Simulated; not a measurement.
# AgOF4, PBE0: a self-consistent calculation at fixed positions

Program: an electronic-structure code (development build), plane waves with its own PAW datasets. The system is an isolated atom, molecule or cluster in a periodic box.

## Input

Lengths are in Å, energies in eV and positions fractional. Keys for the starting density, mixing and convergence are left out.

```yaml
crystal:
  lattice:
    - [13.552904, 0.0, 0.0]
    - [0.0, 13.552904, 0.0]
    - [0.0, 0.0, 13.552904]
  atoms:
    - { symbol: Ag, position: [0.5, 0.5, 0.5], spin: 0.7 }
    - { symbol: O, position: [0.634762335, 0.5, 0.5] }
    - { symbol: F, position: [0.424764482, 0.63031174, 0.5] }
    - { symbol: F, position: [0.424764482, 0.36968826, 0.5] }
    - { symbol: F, position: [0.5, 0.5, 0.650471036] }
    - { symbol: F, position: [0.5, 0.5, 0.349528964] }
  symmetry: { detect: false, time_reversal: true }
kpoints:
  mp_grid: { grid: [1, 1, 1], shift: [0, 0, 0] }
magnetization:
  spin_polarized: true
scf:
  occupations: { method: gaussian, width: 0.0181 }
hamiltonian:
  pseudopotentials: { kind: paw }
  xc: pbe0
basis:
  ecutwfc: 420
```

## Result

- Free energy: -11377.9312 eV per cell, -1896.3219 eV per atom (its zero depends on the PAW datasets)
- Valence electrons: 53
- k-points at the start of the run: 1
- Spin: collinear
- Total spin moment of the cell: about 3.0 μB

Electrons near each atom are the smooth valence density's integral over a sphere (radii in Å: Ag 1.40, O 0.95, F 0.96). The spheres may overlap, only waves up to 11 Å⁻¹ are summed, and the values aren't ionic charges. The spin moments are the program's own, from other spheres that don't overlap.

| Atom | Electrons | Spin moment, μB |
|---|---|---|
| Ag 1 | 18.37 | 0.45 |
| O 2 | 5.25 | 1.32 |
| F 3 | 6.51 | 0.51 |
| F 4 | 6.51 | 0.51 |
| F 5 | 6.53 | -0.36 |
| F 6 | 6.56 | 0.26 |

Long-wave Fourier components of the smooth valence density, as its integral over the cell times exp(-iG·r), in electrons:

| h k l | d, Å | Re | Im |
|---|---|---|---|
| 0 0 1 | 13.553 | -46.2 | -0.04 |
| 0 1 0 | 13.553 | -47.6 | 0.00 |
| 1 0 0 | 13.553 | -48.6 | -2.03 |
| 0 1 1 | 9.583 | 40.9 | 0.04 |
| 0 1 -1 | 9.583 | 40.9 | -0.04 |
| 1 0 1 | 9.583 | 41.9 | 2.05 |
| 1 0 -1 | 9.583 | 41.9 | 1.97 |
| 1 1 0 | 9.583 | 43.8 | 0.02 |
| 1 -1 0 | 9.583 | 43.8 | 0.02 |
| 1 1 1 | 7.825 | -37.3 | -0.07 |
| 1 1 -1 | 7.825 | -37.3 | 0.01 |
| 1 -1 1 | 7.825 | -37.3 | -0.07 |
| 1 -1 -1 | 7.825 | -37.3 | 0.01 |
| 0 0 2 | 6.777 | 31.5 | 0.04 |

This state isn't known to be the ground state.
